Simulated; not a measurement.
# Cd2Te2, r2SCAN: a self-consistent calculation at fixed positions

Program: an electronic-structure code (development build), plane waves with its own PAW datasets. The cell is strained, with displaced atoms. It was generated, and needn't be a real material.

## Input

Lengths are in Å, energies in eV and positions fractional. Keys for the starting density, mixing and convergence are left out.

```yaml
crystal:
  lattice:
    - [-3.128179, 0.054466, 3.116662]
    - [3.142066, -0.09194, 3.130549]
    - [-0.146406, 6.449447, -0.037474]
  atoms:
    - { symbol: Cd, position: [0.003222, 0.9979, 0.002606] }
    - { symbol: Cd, position: [0.500998, 0.496998, 0.492095] }
    - { symbol: Te, position: [0.015713, 0.49682, 0.256894] }
    - { symbol: Te, position: [0.502807, 0.021049, 0.746553] }
kpoints:
  mp_grid: { grid: [4, 4, 3], shift: [0.0, 0.0, 0.5] }
magnetization:
  spin_polarized: false
scf:
  occupations: { method: fermi_dirac }
  lower_state_search: "off"
hamiltonian:
  pseudopotentials: { kind: paw }
  xc: r2scan
basis:
  ecutwfc: 500
```

## Result

- Free energy: -30527.9183 eV per cell, -7631.9796 eV per atom (its zero depends on the PAW datasets)
- Energy extrapolated to zero smearing: -30527.9183 eV per cell
- Valence electrons: 72
- k-points at the start of the run: 26
- Spin: not polarised

Electrons near each atom are the smooth valence density's integral over a sphere (radii in Å: Cd 1.40, Te 1.40). The spheres may overlap, only waves up to 11 Å⁻¹ are summed, and the values aren't ionic charges.

| Atom | Electrons |
|---|---|
| Cd 1 | 18.79 |
| Cd 2 | 18.85 |
| Te 3 | 14.29 |
| Te 4 | 14.25 |

Long-wave Fourier components of the smooth valence density, as its integral over the cell times exp(-iG·r), in electrons:

| h k l | d, Å | Re | Im |
|---|---|---|---|
| 0 0 1 | 6.444 | -0.89 | -1.16 |
| 0 1 0 | 4.433 | -0.10 | -1.96 |
| 1 0 0 | 4.415 | -0.06 | -1.22 |
| 0 1 -1 | 3.724 | 29.4 | -22.1 |
| 1 0 1 | 3.684 | 28.7 | -21.9 |
| 1 0 -1 | 3.602 | 30.9 | 20.8 |
| 0 1 1 | 3.584 | 31.2 | 22.5 |
| 0 0 2 | 3.222 | 8.11 | 1.37 |
| 1 -1 0 | 3.133 | 8.27 | -0.77 |
| 1 1 0 | 3.123 | 8.28 | 2.28 |
| 1 -1 1 | 2.870 | 2.67 | -1.00 |
| 1 1 -1 | 2.824 | 1.21 | 0.47 |
| 1 1 1 | 2.798 | -0.03 | -1.10 |
| 1 -1 -1 | 2.768 | -1.43 | 0.72 |

This state isn't known to be the ground state.
